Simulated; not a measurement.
# NiZn3N, a composed functional: a self-consistent calculation at fixed positions

Program: an electronic-structure code (development build), plane waves with its own PAW datasets. The cell is a known structure type with other elements put in, then strained and with its atoms displaced. It was generated, and needn't be a real material.

## Input

Lengths are in Å, energies in eV and positions fractional. Keys for the starting density, mixing and convergence are left out.

```yaml
crystal:
  lattice:
    - [3.87756, -0.024234, 0.052793]
    - [-0.024234, 3.83372, 0.018976]
    - [0.052793, 0.018976, 3.898454]
  atoms:
    - { symbol: Ni, position: [0.992622, 0.005027, 0.992775], spin: 2.0 }
    - { symbol: Zn, position: [0.003805, 0.49274, 0.497058] }
    - { symbol: Zn, position: [0.504321, 0.002568, 0.495207] }
    - { symbol: Zn, position: [0.502963, 0.499416, 0.996925] }
    - { symbol: "N", position: [0.505829, 0.504995, 0.498592] }
kpoints:
  mp_grid: { grid: [5, 5, 5], shift: [0, 0, 0] }
magnetization:
  spin_polarized: true
scf:
  occupations: { method: fermi_dirac }
hamiltonian:
  pseudopotentials: { kind: paw }
  xc: { exchange: pbe, correlation: pbe, exx: { coeff: 0.156 } }
basis:
  ecutwfc: 420
```

## Result

- Free energy: -16176.7697 eV per cell, -3235.3539 eV per atom (its zero depends on the PAW datasets)
- Energy extrapolated to zero smearing: -16176.7530 eV per cell
- Valence electrons: 59
- k-points at the start of the run: 63
- Spin: collinear, with every site's spin moment under 0.01 μB

Electrons near each atom are the smooth valence density's integral over a sphere (radii in Å: Ni 1.38, Zn 1.40, N 1.02). The spheres may overlap, only waves up to 11 Å⁻¹ are summed, and the values aren't ionic charges.

| Atom | Electrons |
|---|---|
| Ni 1 | 17.63 |
| Zn 2 | 11.90 |
| Zn 3 | 11.97 |
| Zn 4 | 11.87 |
| N 5 | 5.14 |

Long-wave Fourier components of the smooth valence density, as its integral over the cell times exp(-iG·r), in electrons:

| h k l | d, Å | Re | Im |
|---|---|---|---|
| 0 0 1 | 3.897 | 1.71 | 0.38 |
| 1 0 0 | 3.876 | 1.71 | 1.06 |
| 0 1 0 | 3.833 | 1.72 | -0.98 |
| 1 0 1 | 2.787 | 8.27 | 1.18 |
| 0 1 1 | 2.747 | 8.23 | 0.32 |
| 1 -1 0 | 2.743 | 8.22 | 1.48 |
| 0 1 -1 | 2.719 | 8.16 | -0.42 |
| 1 0 -1 | 2.712 | 8.17 | 0.05 |
| 1 1 0 | 2.708 | 8.17 | 0.02 |
| 1 -1 1 | 2.256 | 30.0 | 1.17 |
| 1 1 1 | 2.252 | 30.0 | 1.07 |
| 1 -1 -1 | 2.231 | 29.8 | -0.78 |
| 1 1 -1 | 2.197 | 29.5 | -0.88 |
| 0 0 2 | 1.949 | 31.1 | 1.82 |

This state isn't known to be the ground state.
